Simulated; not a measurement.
# Bi4As2O6Br4, r2SCAN: a self-consistent calculation at fixed positions

Program: an electronic-structure code (development build), plane waves with its own PAW datasets. The cell is a known structure type with other elements put in, at an estimated volume. It was generated, and needn't be a real material.

## Input

Lengths are in Å, energies in eV and positions fractional. Keys for the starting density, mixing and convergence are left out.

```yaml
crystal:
  lattice:
    - [6.498913, 0.0, 0.0]
    - [0.0, 5.601637, 0.0]
    - [-0.113462, 0.0, 9.421224]
  atoms:
    - { symbol: Bi, position: [0.28878, 0.25, 0.44178] }
    - { symbol: Bi, position: [0.71122, 0.75, 0.55822] }
    - { symbol: Bi, position: [0.52952, 0.25, 0.8391] }
    - { symbol: Bi, position: [0.47048, 0.75, 0.1609] }
    - { symbol: As, position: [0.7734, 0.25, 0.3127] }
    - { symbol: As, position: [0.2266, 0.75, 0.6873] }
    - { symbol: O, position: [0.7415, 0.25, 0.121] }
    - { symbol: O, position: [0.2585, 0.75, 0.879] }
    - { symbol: O, position: [0.5955, 0.0144, 0.3519] }
    - { symbol: O, position: [0.4045, 0.5144, 0.6481] }
    - { symbol: O, position: [0.4045, 0.9856, 0.6481] }
    - { symbol: O, position: [0.5955, 0.4856, 0.3519] }
    - { symbol: Br, position: [0.2403, 0.25, 0.0987] }
    - { symbol: Br, position: [0.7597, 0.75, 0.9013] }
    - { symbol: Br, position: [0.8862, 0.25, 0.6587] }
    - { symbol: Br, position: [0.1138, 0.75, 0.3413] }
kpoints:
  mp_grid: { grid: [3, 3, 2], shift: [0.5, 0.5, 0.5] }
magnetization:
  spin_polarized: false
scf:
  occupations: { method: fermi_dirac, width: 0.0142 }
  lower_state_search: "off"
hamiltonian:
  pseudopotentials: { kind: paw }
  xc: r2scan
basis:
  ecutwfc: 500
```

## Result

- Free energy: -73953.1644 eV per cell, -4622.0728 eV per atom (its zero depends on the PAW datasets)
- Energy extrapolated to zero smearing: -73953.1597 eV per cell
- Valence electrons: 154
- k-points at the start of the run: 6
- Spin: not polarised

Electrons near each atom are the smooth valence density's integral over a sphere (radii in Å: Bi 1.40, As 1.40, O 0.95, Br 1.40). The spheres may overlap, only waves up to 11 Å⁻¹ are summed, and the values aren't ionic charges.

| Atom | Electrons |
|---|---|
| Bi 1 | 12.48 |
| Bi 2 | 12.48 |
| Bi 3 | 12.44 |
| Bi 4 | 12.44 |
| As 5 | 15.10 |
| As 6 | 15.10 |
| O 7 | 5.60 |
| O 8 | 5.60 |
| O 9 | 5.71 |
| O 10 | 5.71 |
| O 11 | 5.71 |
| O 12 | 5.71 |
| Br 13 | 6.02 |
| Br 14 | 6.02 |
| Br 15 | 6.08 |
| Br 16 | 6.08 |

Long-wave Fourier components of the smooth valence density, as its integral over the cell times exp(-iG·r), in electrons:

| h k l | d, Å | Re | Im |
|---|---|---|---|
| 0 0 1 | 9.421 | -23.7 | 0.00 |
| 1 0 0 | 6.498 | -36.5 | 0.00 |
| 1 0 -1 | 5.380 | -19.0 | 0.00 |
| 1 0 1 | 5.319 | 15.6 | 0.00 |
| 0 1 1 | 4.815 | -18.7 | 0.00 |
| 0 1 -1 | 4.815 | 18.7 | 0.00 |
| 0 0 2 | 4.711 | -16.8 | 0.00 |
| 1 1 0 | 4.243 | 15.6 | 0.00 |
| 1 -1 0 | 4.243 | -15.6 | 0.00 |
| 1 1 -1 | 3.880 | 19.3 | 0.00 |
| 1 -1 -1 | 3.880 | -19.3 | 0.00 |
| 1 1 1 | 3.857 | -3.02 | 0.00 |
| 1 -1 1 | 3.857 | 3.02 | 0.00 |
| 1 0 -2 | 3.836 | 15.0 | 0.00 |

This state isn't known to be the ground state.
